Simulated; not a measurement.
# SrLuRuO4, RPBE: a self-consistent calculation at fixed positions

Program: an electronic-structure code (development build), plane waves with its own PAW datasets. The cell is a crystal's, with a point defect. It was generated, and needn't be a real material.

## Input

Lengths are in Å, energies in eV and positions fractional. Keys for the starting density, mixing and convergence are left out.

```yaml
crystal:
  lattice:
    - [-0.009085, 3.861272, 0.000918]
    - [3.829933, -0.009085, -0.000294]
    - [1.910907, 1.924583, -6.348117]
  atoms:
    - { symbol: Sr, position: [0.367837, 0.314019, 0.288232] }
    - { symbol: Lu, position: [0.645351, 0.676676, 0.706742] }
    - { symbol: Ru, position: [0.018329, 0.988423, 0.996244] }
    - { symbol: O, position: [0.494229, 0.018812, 0.996015] }
    - { symbol: O, position: [0.029138, 0.514061, 0.981012] }
    - { symbol: O, position: [0.161917, 0.2028, 0.658147] }
    - { symbol: O, position: [0.801397, 0.837154, 0.354265] }
kpoints:
  mp_grid: { grid: [5, 5, 3], shift: [0.5, 0.5, 0.5] }
magnetization:
  spin_polarized: false
scf:
  occupations: { method: fermi_dirac }
  lower_state_search: "off"
hamiltonian:
  pseudopotentials: { kind: paw }
  xc: rpbe
basis:
  ecutwfc: 420
```

## Result

- Free energy: -26462.4472 eV per cell, -3780.3496 eV per atom (its zero depends on the PAW datasets)
- Energy extrapolated to zero smearing: -26462.4008 eV per cell
- Valence electrons: 75
- k-points at the start of the run: 38
- Spin: not polarised

Electrons near each atom are the smooth valence density's integral over a sphere (radii in Å: Sr 1.40, Lu 1.40, Ru 1.40, O 0.95). The spheres may overlap, only waves up to 11 Å⁻¹ are summed, and the values aren't ionic charges.

| Atom | Electrons |
|---|---|
| Sr 1 | 8.14 |
| Lu 2 | 22.67 |
| Ru 3 | 16.05 |
| O 4 | 5.82 |
| O 5 | 5.82 |
| O 6 | 5.60 |
| O 7 | 5.63 |

Long-wave Fourier components of the smooth valence density, as its integral over the cell times exp(-iG·r), in electrons:

| h k l | d, Å | Re | Im |
|---|---|---|---|
| 0 0 1 | 6.348 | 10.8 | 15.1 |
| 1 0 0 | 3.695 | -0.24 | 8.92 |
| 1 0 1 | 3.694 | 1.53 | -11.7 |
| 0 1 1 | 3.667 | -2.59 | -9.65 |
| 0 1 0 | 3.667 | 4.53 | 11.8 |
| 0 0 2 | 3.174 | -3.41 | -4.70 |
| 1 0 -1 | 2.853 | 19.6 | 0.19 |
| 1 0 2 | 2.852 | 20.1 | -5.57 |
| 0 1 2 | 2.840 | 17.9 | -4.23 |
| 0 1 -1 | 2.840 | 21.3 | 3.87 |
| 1 -1 0 | 2.726 | 28.3 | 1.94 |
| 1 1 1 | 2.713 | 28.7 | -1.82 |
| 1 -1 -1 | 2.505 | -5.04 | -14.2 |
| 1 -1 1 | 2.504 | -13.4 | 7.54 |

This state isn't known to be the ground state.
